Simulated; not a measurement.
# Lu2I2S2, r2SCAN: a self-consistent calculation at fixed positions

Program: an electronic-structure code (development build), plane waves with its own PAW datasets. The cell is a slab in vacuum. It was generated, and needn't be a real material.

## Input

Lengths are in Å, energies in eV and positions fractional. Keys for the starting density, mixing and convergence are left out.

```yaml
crystal:
  lattice:
    - [10.563215, 0.0, 0.0]
    - [0.023104, -4.097401, 0.0]
    - [0.0, 0.0, 19.99992457]
  atoms:
    - { symbol: Lu, position: [0.358981, 0.75935, 0.4250016] }
    - { symbol: Lu, position: [0.489037, 0.265802, 0.5749984] }
    - { symbol: I, position: [0.114622, 0.24214, 0.48549432] }
    - { symbol: I, position: [0.734854, 0.757724, 0.51174316] }
    - { symbol: S, position: [0.463033, 0.2539, 0.45092491] }
    - { symbol: S, position: [0.386584, 0.75717, 0.55002093] }
kpoints:
  mp_grid: { grid: [2, 5, 1], shift: [0.5, 0.0, 0.0] }
magnetization:
  spin_polarized: false
scf:
  occupations: { method: fermi_dirac, width: 0.0196 }
  lower_state_search: "off"
hamiltonian:
  pseudopotentials: { kind: paw }
  xc: r2scan
efield:
  axis: 3
  dipole_correction: true
basis:
  ecutwfc: 500
```

## Result

- Free energy: -46360.6184 eV per cell, -7726.7697 eV per atom (its zero depends on the PAW datasets)
- Energy extrapolated to zero smearing: -46360.6184 eV per cell
- Valence electrons: 96
- k-points at the start of the run: 5
- Spin: not polarised

Electrons near each atom are the smooth valence density's integral over a sphere (radii in Å: Lu 1.40, I 1.40, S 1.32). The spheres may overlap, only waves up to 11 Å⁻¹ are summed, and the values aren't ionic charges.

| Atom | Electrons |
|---|---|
| Lu 1 | 23.02 |
| Lu 2 | 23.05 |
| I 3 | 15.05 |
| I 4 | 15.05 |
| S 5 | 5.68 |
| S 6 | 5.68 |

Long-wave Fourier components of the smooth valence density, as the integral over the cell of the density times exp(-iG·r), in electrons:

| h k l | d, Å | Re | Im |
|---|---|---|---|
| 0 0 1 | 20.000 | -88.9 | -0.26 |
| 1 0 0 | 10.563 | -37.7 | -19.5 |
| 0 0 2 | 10.000 | 69.5 | 0.50 |
| 1 0 1 | 9.340 | 24.0 | 12.2 |
| 1 0 -1 | 9.340 | 41.7 | 21.7 |
| 1 0 2 | 7.262 | -3.94 | -1.67 |
| 1 0 -2 | 7.262 | -35.3 | -18.4 |
| 0 0 3 | 6.667 | -43.1 | -0.71 |
| 1 0 3 | 5.638 | -17.4 | -9.56 |
| 1 0 -3 | 5.638 | 21.2 | 11.1 |
| 2 0 0 | 5.282 | 9.68 | 13.9 |
| 2 0 1 | 5.106 | -1.50 | -1.92 |
| 2 0 -1 | 5.106 | -13.7 | -20.0 |
| 0 0 4 | 5.000 | 16.2 | 0.87 |

This state isn't known to be the ground state.
